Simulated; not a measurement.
# GeBaAg2Se4, HSE06: a self-consistent calculation at fixed positions

Program: an electronic-structure code (development build), plane waves with its own PAW datasets. The cell is strained, with displaced atoms. It was generated, and needn't be a real material.

## Input

Lengths are in Å, energies in eV and positions fractional. Keys for the starting density, mixing and convergence are left out.

```yaml
crystal:
  lattice:
    - [-3.487846, 3.590175, 4.080825]
    - [3.485147, -3.58809, 4.076683]
    - [3.490024, 3.590207, -4.07899]
  atoms:
    - { symbol: Ge, position: [0.514894, 0.452606, 0.976799] }
    - { symbol: Ba, position: [0.99262, 0.015407, 0.995289] }
    - { symbol: Ag, position: [0.70066, 0.21713, 0.481282] }
    - { symbol: Ag, position: [0.271987, 0.740455, 0.511771] }
    - { symbol: Se, position: [0.822275, 0.857178, 0.353115] }
    - { symbol: Se, position: [0.46707, 0.500012, 0.649402] }
    - { symbol: Se, position: [0.175406, 0.537843, 0.01562] }
    - { symbol: Se, position: [0.517637, 0.148083, 0.030637] }
kpoints:
  mp_grid: { grid: [2, 2, 2], shift: [0, 0, 0] }
magnetization:
  spin_polarized: false
scf:
  occupations: { method: methfessel_paxton, width: 0.0354 }
hamiltonian:
  pseudopotentials: { kind: paw }
  xc: hse06
basis:
  ecutwfc: 420
```

## Result

The hybrid ran on the mesh above. Its free energy and density were then corrected to a 4×4×4 mesh, by adding the change that a PBE run showed between the two meshes.

- Free energy: -47324.9345 eV per cell, -5915.6168 eV per atom (its zero depends on the PAW datasets)
- Valence electrons: 126
- k-points at the start of the run: 8
- Spin: not polarised

Electrons near each atom are the smooth valence density's integral over a sphere (radii in Å: Ge 1.40, Ba 1.40, Ag 1.40, Se 1.40). The spheres may overlap, only waves up to 11 Å⁻¹ are summed, and the values aren't ionic charges.

| Atom | Electrons |
|---|---|
| Ge 1 | 13.50 |
| Ba 2 | 7.33 |
| Ag 3 | 18.09 |
| Ag 4 | 18.06 |
| Se 5 | 15.14 |
| Se 6 | 15.35 |
| Se 7 | 15.08 |
| Se 8 | 15.37 |

Long-wave Fourier components of the smooth valence density, as the integral over the cell of the density times exp(-iG·r), in electrons:

| h k l | d, Å | Re | Im |
|---|---|---|---|
| 1 0 0 | 5.391 | -27.7 | -0.46 |
| 0 1 -1 | 5.388 | -13.9 | 1.62 |
| 1 0 -1 | 5.303 | -15.2 | 0.27 |
| 0 1 0 | 5.300 | -13.0 | -0.78 |
| 0 0 1 | 5.005 | -3.34 | -2.70 |
| 1 -1 0 | 5.002 | -6.09 | 4.21 |
| 1 1 -1 | 4.079 | -36.5 | -6.84 |
| 1 -1 1 | 3.590 | 11.3 | -2.51 |
| 1 -1 -1 | 3.488 | 12.0 | -11.6 |
| 2 0 -1 | 3.162 | 37.5 | -31.3 |
| 1 1 -2 | 3.162 | 31.1 | 32.3 |
| 1 1 0 | 3.162 | 35.7 | 40.5 |
| 0 2 -1 | 3.160 | 33.3 | -23.4 |
| 1 0 1 | 2.974 | 8.28 | -23.2 |

This state isn't known to be the ground state.
